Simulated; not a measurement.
# Pt3Cu, PBE: a self-consistent calculation at fixed positions

Program: an electronic-structure code (development build), plane waves with its own PAW datasets. The cell is a known structure type with other elements put in, at an estimated volume. It was generated, and needn't be a real material.

## Input

Lengths are in Å, energies in eV and positions fractional. Keys for the starting density, mixing and convergence are left out.

```yaml
crystal:
  lattice:
    - [3.810566, 0.0, 0.0]
    - [0.0, 3.810566, 0.0]
    - [0.0, 0.0, 3.810566]
  atoms:
    - { symbol: Pt, position: [0.0, 0.5, 0.5] }
    - { symbol: Pt, position: [0.5, 0.0, 0.5] }
    - { symbol: Pt, position: [0.5, 0.5, 0.0] }
    - { symbol: Cu, position: [0.0, 0.0, 0.0] }
kpoints:
  mp_grid: { grid: [5, 5, 5], shift: [0.5, 0.5, 0.5] }
magnetization:
  spin_polarized: false
scf:
  occupations: { method: fermi_dirac, width: 0.1046 }
  lower_state_search: "off"
hamiltonian:
  pseudopotentials: { kind: paw }
  xc: pbe
basis:
  ecutwfc: 420
```

## Result

- Free energy: -44194.4274 eV per cell, -11048.6069 eV per atom (its zero depends on the PAW datasets)
- Energy extrapolated to zero smearing: -44194.3479 eV per cell
- Valence electrons: 73
- k-points at the start of the run: 10
- Spin: not polarised

Electrons near each atom are the smooth valence density's integral over a sphere (radii in Å: Pt 1.40, Cu 1.40). The spheres may overlap, only waves up to 11 Å⁻¹ are summed, and the values aren't ionic charges.

| Atom | Electrons |
|---|---|
| Pt 1 | 17.25 |
| Pt 2 | 17.25 |
| Pt 3 | 17.25 |
| Cu 4 | 18.83 |

Long-wave Fourier components of the smooth valence density, as its integral over the cell times exp(-iG·r), in electrons:

| h k l | d, Å | Re | Im |
|---|---|---|---|
| 0 0 1 | 3.811 | 2.97 | 0.00 |
| 0 1 0 | 3.811 | 2.97 | 0.00 |
| 1 0 0 | 3.811 | 2.97 | 0.00 |
| 0 1 1 | 2.695 | 4.09 | 0.00 |
| 0 1 -1 | 2.695 | 4.09 | 0.00 |
| 1 0 1 | 2.695 | 4.09 | 0.00 |
| 1 0 -1 | 2.695 | 4.09 | 0.00 |
| 1 1 0 | 2.695 | 4.09 | 0.00 |
| 1 -1 0 | 2.695 | 4.09 | 0.00 |
| 1 1 1 | 2.200 | 34.5 | 0.00 |
| 1 1 -1 | 2.200 | 34.5 | 0.00 |
| 1 -1 1 | 2.200 | 34.5 | 0.00 |
| 1 -1 -1 | 2.200 | 34.5 | 0.00 |
| 0 0 2 | 1.905 | 28.4 | 0.00 |

This state isn't known to be the ground state.
